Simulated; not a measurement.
# La2Fe2As2O2, r2SCAN +U: a self-consistent calculation at fixed positions

Program: an electronic-structure code (development build), plane waves with its own PAW datasets. The cell matches entry 4107570 of the Crystallography Open Database, at 1.038 times its volume per atom.

## Input

Lengths are in Å, energies in eV and positions fractional. Keys for the starting density, mixing and convergence are left out.

```yaml
crystal:
  lattice:
    - [4.08548069, 0.0, 0.0]
    - [0.0, 4.08548069, 0.0]
    - [0.0, 0.0, 8.84953106]
  atoms:
    - { symbol: La, position: [0.25, 0.25, 0.14154] }
    - { symbol: La, position: [0.75, 0.75, 0.85846] }
    - { symbol: Fe, position: [0.75, 0.25, 0.5], spin: 4.0 }
    - { symbol: Fe, position: [0.25, 0.75, 0.5], spin: -4.0 }
    - { symbol: As, position: [0.25, 0.25, 0.6512] }
    - { symbol: As, position: [0.75, 0.75, 0.3488] }
    - { symbol: O, position: [0.75, 0.25, 0.0] }
    - { symbol: O, position: [0.25, 0.75, 0.0] }
kpoints:
  mp_grid: { grid: [5, 5, 2], shift: [0.0, 0.0, 0.5] }
magnetization:
  spin_polarized: true
scf:
  occupations: { method: fermi_dirac }
hamiltonian:
  pseudopotentials: { kind: paw }
  xc: r2scan
  hubbard:
    projectors: all-electron-ortho-atomic
    sites: [{ species: Fe, l: d, u: 7.04, j: 0.78 }]
basis:
  ecutwfc: 500
```

## Result

- Free energy: -32373.4910 eV per cell, -4046.6864 eV per atom (its zero depends on the PAW datasets)
- Energy extrapolated to zero smearing: -32373.4908 eV per cell
- Valence electrons: 96
- k-points at the start of the run: 6
- Spin: collinear
- Total spin moment of the cell: about 0.0 μB

Electrons near each atom are the smooth valence density's integral over a sphere (radii in Å: La 1.40, Fe 1.40, As 1.40, O 0.95). The spheres may overlap, only waves up to 11 Å⁻¹ are summed, and the values aren't ionic charges. The spin moments are the program's own, from other spheres that don't overlap.

| Atom | Electrons | Spin moment, μB |
|---|---|---|
| La 1 | 8.22 | 0.00 |
| La 2 | 8.22 | 0.00 |
| Fe 3 | 15.49 | 3.38 |
| Fe 4 | 15.49 | -3.38 |
| As 5 | 14.47 | 0.00 |
| As 6 | 14.47 | 0.00 |
| O 7 | 5.74 | 0.00 |
| O 8 | 5.74 | 0.00 |

Long-wave Fourier components of the smooth valence density, as its integral over the cell times exp(-iG·r), in electrons:

| h k l | d, Å | Re | Im |
|---|---|---|---|
| 0 0 1 | 8.850 | -23.3 | 0.00 |
| 0 0 2 | 4.425 | 26.9 | 0.00 |
| 0 1 1 | 3.709 | 10.3 | 0.00 |
| 0 1 -1 | 3.709 | -10.3 | 0.00 |
| 1 0 1 | 3.709 | 10.3 | 0.00 |
| 1 0 -1 | 3.709 | -10.3 | 0.00 |
| 0 1 2 | 3.002 | -27.1 | 0.00 |
| 0 1 -2 | 3.002 | 27.1 | 0.00 |
| 1 0 2 | 3.002 | -27.1 | 0.00 |
| 1 0 -2 | 3.002 | 27.1 | 0.00 |
| 0 0 3 | 2.950 | -1.09 | 0.00 |
| 1 1 0 | 2.889 | 3.96 | 0.00 |
| 1 -1 0 | 2.889 | -3.96 | 0.00 |
| 1 1 1 | 2.746 | -6.21 | 0.00 |

This state isn't known to be the ground state.
